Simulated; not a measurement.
# Sr4Br8, r2SCAN: a self-consistent calculation at fixed positions

Program: an electronic-structure code (development build), plane waves with its own PAW datasets. The cell is a known structure type with other elements put in, at an estimated volume. It was generated, and needn't be a real material.

## Input

Lengths are in Å, energies in eV and positions fractional. Keys for the starting density, mixing and convergence are left out.

```yaml
crystal:
  lattice:
    - [11.500252, 0.0, 0.0]
    - [0.0, 4.589653, 0.0]
    - [0.0, 0.0, 7.821067]
  atoms:
    - { symbol: Sr, position: [0.17, 0.25, 0.13] }
    - { symbol: Sr, position: [0.33, 0.75, 0.63] }
    - { symbol: Sr, position: [0.67, 0.25, 0.37] }
    - { symbol: Sr, position: [0.83, 0.75, 0.87] }
    - { symbol: Br, position: [0.392, 0.25, 0.377] }
    - { symbol: Br, position: [0.108, 0.75, 0.877] }
    - { symbol: Br, position: [0.892, 0.25, 0.123] }
    - { symbol: Br, position: [0.608, 0.75, 0.623] }
    - { symbol: Br, position: [0.38, 0.25, 0.883] }
    - { symbol: Br, position: [0.12, 0.75, 0.383] }
    - { symbol: Br, position: [0.88, 0.25, 0.617] }
    - { symbol: Br, position: [0.62, 0.75, 0.117] }
kpoints:
  mp_grid: { grid: [2, 4, 3], shift: [0.5, 0.0, 0.0] }
magnetization:
  spin_polarized: false
scf:
  occupations: { method: fermi_dirac }
  lower_state_search: "off"
hamiltonian:
  pseudopotentials: { kind: paw }
  xc: r2scan
basis:
  ecutwfc: 500
```

## Result

- Free energy: -36592.3376 eV per cell, -3049.3615 eV per atom (its zero depends on the PAW datasets)
- Energy extrapolated to zero smearing: -36592.3376 eV per cell
- Valence electrons: 96
- k-points at the start of the run: 6
- Spin: not polarised

Electrons near each atom are the smooth valence density's integral over a sphere (radii in Å: Sr 1.40, Br 1.40). The spheres may overlap, only waves up to 11 Å⁻¹ are summed, and the values aren't ionic charges.

| Atom | Electrons |
|---|---|
| Sr 1 | 7.96 |
| Sr 2 | 7.96 |
| Sr 3 | 7.96 |
| Sr 4 | 7.96 |
| Br 5 | 6.15 |
| Br 6 | 6.15 |
| Br 7 | 6.15 |
| Br 8 | 6.15 |
| Br 9 | 6.14 |
| Br 10 | 6.14 |
| Br 11 | 6.14 |
| Br 12 | 6.14 |

Long-wave Fourier components of the smooth valence density, as its integral over the cell times exp(-iG·r), in electrons:

| h k l | d, Å | Re | Im |
|---|---|---|---|
| 1 0 1 | 6.467 | 10.8 | 0.00 |
| 1 0 -1 | 6.467 | 10.8 | 0.00 |
| 2 0 0 | 5.750 | -9.92 | 0.00 |
| 2 0 1 | 4.633 | -16.4 | 0.00 |
| 2 0 -1 | 4.633 | 16.4 | 0.00 |
| 0 1 1 | 3.958 | -17.8 | 0.00 |
| 0 1 -1 | 3.958 | 17.8 | 0.00 |
| 0 0 2 | 3.910 | 0.67 | 0.00 |
| 1 1 1 | 3.743 | -14.8 | 0.00 |
| 1 1 -1 | 3.743 | -14.8 | 0.00 |
| 1 -1 1 | 3.743 | 14.8 | 0.00 |
| 1 -1 -1 | 3.743 | 14.8 | 0.00 |
| 1 0 2 | 3.702 | 1.22 | 0.00 |
| 1 0 -2 | 3.702 | -1.22 | 0.00 |

This state isn't known to be the ground state.
